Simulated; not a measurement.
# BeFe, PBE: a self-consistent calculation at fixed positions

Program: an electronic-structure code (development build), plane waves with its own PAW datasets. The cell is a known structure type with other elements put in, then strained and with its atoms displaced. It was generated, and needn't be a real material.

## Input

Lengths are in Å, energies in eV and positions fractional. Keys for the starting density, mixing and convergence are left out.

```yaml
crystal:
  lattice:
    - [0.001874, 2.164942, 2.169547]
    - [2.161737, 0.003317, 2.168104]
    - [2.162529, 2.164291, 0.002525]
  atoms:
    - { symbol: Be, position: [0.002548, 0.03314, 0.011761] }
    - { symbol: Fe, position: [0.481456, 0.513788, 0.554426] }
kpoints:
  mp_grid: { grid: [7, 7, 7], shift: [0.5, 0.5, 0.5] }
magnetization:
  spin_polarized: false
scf:
  occupations: { method: gaussian, width: 0.0669 }
  lower_state_search: "off"
hamiltonian:
  pseudopotentials: { kind: paw }
  xc: pbe
basis:
  ecutwfc: 420
```

## Result

- Free energy: -4572.1156 eV per cell, -2286.0578 eV per atom (its zero depends on the PAW datasets)
- Energy extrapolated to zero smearing: -4572.1088 eV per cell
- Valence electrons: 18
- k-points at the start of the run: 172
- Spin: not polarised

Electrons near each atom are the smooth valence density's integral over a sphere (radii in Å: Be 1.31, Fe 1.40). The spheres may overlap, only waves up to 11 Å⁻¹ are summed, and the values aren't ionic charges.

| Atom | Electrons |
|---|---|
| Be 1 | 2.64 |
| Fe 2 | 15.91 |

Long-wave Fourier components of the smooth valence density, as its integral over the cell times exp(-iG·r), in electrons:

| h k l | d, Å | Re | Im |
|---|---|---|---|
| 1 1 1 | 2.502 | -9.33 | 3.02 |
| 1 0 0 | 2.499 | -9.73 | -1.20 |
| 0 0 1 | 2.498 | -9.21 | 3.40 |
| 0 1 0 | 2.497 | -9.77 | 0.80 |
| 1 1 0 | 2.168 | 9.13 | 0.23 |
| 1 0 1 | 2.163 | 8.90 | -2.02 |
| 0 1 1 | 2.161 | 8.30 | -3.76 |
| 2 1 1 | 1.532 | 5.95 | -1.17 |
| 1 2 1 | 1.531 | 5.58 | -2.35 |
| 1 0 -1 | 1.530 | 5.43 | 2.70 |
| 1 1 2 | 1.530 | 4.80 | -3.70 |
| 0 1 -1 | 1.530 | 5.86 | 1.55 |
| 1 -1 0 | 1.528 | 5.92 | 1.22 |
| 2 2 1 | 1.308 | -4.60 | 1.36 |

This state isn't known to be the ground state.
